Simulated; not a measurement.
# C4Cl2H6, r2SCAN: a self-consistent calculation at fixed positions

Program: an electronic-structure code (development build), plane waves with its own PAW datasets. The system is an isolated atom, molecule or cluster in a periodic box.

## Input

Lengths are in Å, energies in eV and positions fractional. Keys for the starting density, mixing and convergence are left out.

```yaml
crystal:
  lattice:
    - [13.443321, 0.0, 0.0]
    - [0.0, 12.763853, 0.0]
    - [0.0, 0.0, 14.216976]
  atoms:
    - { symbol: C, position: [0.558565887, 0.54274796, 0.411960946] }
    - { symbol: C, position: [0.515575217, 0.522614495, 0.510628482] }
    - { symbol: C, position: [0.419486245, 0.464611165, 0.524785453] }
    - { symbol: C, position: [0.565278972, 0.5600221, 0.585815859] }
    - { symbol: Cl, position: [0.579353123, 0.419590928, 0.35664918] }
    - { symbol: H, position: [0.626508837, 0.585064751, 0.417791588] }
    - { symbol: Cl, position: [0.470950109, 0.615720454, 0.345002175] }
    - { symbol: H, position: [0.364856852, 0.497908316, 0.479432195] }
    - { symbol: H, position: [0.395521924, 0.470158726, 0.596682961] }
    - { symbol: H, position: [0.431955868, 0.384279546, 0.506036593] }
    - { symbol: H, position: [0.635143148, 0.603516675, 0.577052825] }
    - { symbol: H, position: [0.537105043, 0.546123789, 0.654997825] }
kpoints:
  mp_grid: { grid: [1, 1, 1], shift: [0.0, 0.0, 0.0] }
magnetization:
  spin_polarized: false
scf:
  occupations: { method: fermi_dirac }
  lower_state_search: "off"
hamiltonian:
  pseudopotentials: { kind: paw }
  xc: r2scan
basis:
  ecutwfc: 500
```

## Result

- Free energy: -3270.6809 eV per cell, -272.5567 eV per atom (its zero depends on the PAW datasets)
- Energy extrapolated to zero smearing: -3270.6809 eV per cell
- Valence electrons: 36
- k-points at the start of the run: 1
- Spin: not polarised

Electrons near each atom are the smooth valence density's integral over a sphere (radii in Å: C 1.06, Cl 1.28, H 0.66). The spheres may overlap, only waves up to 11 Å⁻¹ are summed, and the values aren't ionic charges.

| Atom | Electrons |
|---|---|
| C 1 | 4.40 |
| C 2 | 4.62 |
| C 3 | 4.74 |
| C 4 | 4.57 |
| Cl 5 | 6.35 |
| H 6 | 0.92 |
| Cl 7 | 6.36 |
| H 8 | 0.91 |
| H 9 | 0.90 |
| H 10 | 0.90 |
| H 11 | 0.86 |
| H 12 | 0.90 |

Long-wave Fourier components of the smooth valence density, as its integral over the cell times exp(-iG·r), in electrons:

| h k l | d, Å | Re | Im |
|---|---|---|---|
| 0 0 1 | 14.217 | -27.4 | -8.94 |
| 1 0 0 | 13.443 | -31.7 | 3.35 |
| 0 1 0 | 12.764 | -31.0 | 3.84 |
| 1 0 1 | 9.768 | 25.7 | 6.07 |
| 1 0 -1 | 9.768 | 22.3 | -10.1 |
| 0 1 1 | 9.498 | 24.9 | 4.22 |
| 0 1 -1 | 9.498 | 23.2 | -9.19 |
| 1 1 0 | 9.256 | 27.0 | -6.66 |
| 1 -1 0 | 9.256 | 27.5 | 0.87 |
| 1 1 1 | 7.757 | -22.9 | -4.04 |
| 1 1 -1 | 7.757 | -17.5 | 12.2 |
| 1 -1 1 | 7.757 | -22.4 | -4.65 |
| 1 -1 -1 | 7.757 | -21.3 | 3.24 |
| 0 0 2 | 7.109 | 9.42 | 8.58 |

This state isn't known to be the ground state.
